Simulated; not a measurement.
# KBrO3, PBE: a self-consistent calculation at fixed positions

Program: an electronic-structure code (development build), plane waves with its own PAW datasets. The cell matches entry 2107280 of the Crystallography Open Database, at 0.995 times its volume per atom.

## Input

Lengths are in Å, energies in eV and positions fractional. Keys for the starting density, mixing and convergence are left out.

```yaml
crystal:
  lattice:
    - [3.000153, 1.732136, 2.716101]
    - [-3.000153, 1.732136, 2.716101]
    - [0.0, -3.464282, 2.716101]
  atoms:
    - { symbol: K, position: [0.0, 0.0, 0.0] }
    - { symbol: Br, position: [0.483, 0.483, 0.483] }
    - { symbol: O, position: [0.544, 0.116, 0.544] }
    - { symbol: O, position: [0.544, 0.544, 0.116] }
    - { symbol: O, position: [0.116, 0.544, 0.544] }
kpoints:
  mp_grid: { grid: [4, 4, 4], shift: [0.0, 0.0, 0.0] }
magnetization:
  spin_polarized: false
scf:
  occupations: { method: fermi_dirac, width: 0.0191 }
  lower_state_search: "off"
hamiltonian:
  pseudopotentials: { kind: paw }
  xc: pbe
basis:
  ecutwfc: 420
```

## Result

- Free energy: -6018.7457 eV per cell, -1203.7491 eV per atom (its zero depends on the PAW datasets)
- Energy extrapolated to zero smearing: -6018.7457 eV per cell
- Valence electrons: 34
- k-points at the start of the run: 13
- Spin: not polarised

Electrons near each atom are the smooth valence density's integral over a sphere (radii in Å: K 1.40, Br 1.40, O 0.95). The spheres may overlap, only waves up to 11 Å⁻¹ are summed, and the values aren't ionic charges.

| Atom | Electrons |
|---|---|
| K 1 | 7.81 |
| Br 2 | 8.69 |
| O 3 | 5.79 |
| O 4 | 5.79 |
| O 5 | 5.79 |

Long-wave Fourier components of the smooth valence density, as its integral over the cell times exp(-iG·r), in electrons:

| h k l | d, Å | Re | Im |
|---|---|---|---|
| 0 0 1 | 4.381 | -3.80 | -1.03 |
| 0 1 0 | 4.381 | -3.80 | -1.03 |
| 1 0 0 | 4.381 | -3.80 | -1.03 |
| 1 0 1 | 3.206 | 7.04 | 5.95 |
| 1 1 0 | 3.206 | 7.04 | 5.95 |
| 0 1 1 | 3.206 | 7.04 | 5.95 |
| 0 1 -1 | 3.000 | 3.90 | 0.00 |
| 1 -1 0 | 3.000 | 3.90 | 0.00 |
| 1 0 -1 | 3.000 | 3.90 | 0.00 |
| 1 1 1 | 2.716 | 6.21 | -12.5 |
| 1 1 -1 | 2.475 | 12.0 | -4.58 |
| 1 -1 1 | 2.475 | 12.0 | -4.58 |
| 1 -1 -1 | 2.475 | 12.0 | 4.58 |
| 0 0 2 | 2.191 | 10.6 | -6.86 |

This state isn't known to be the ground state.
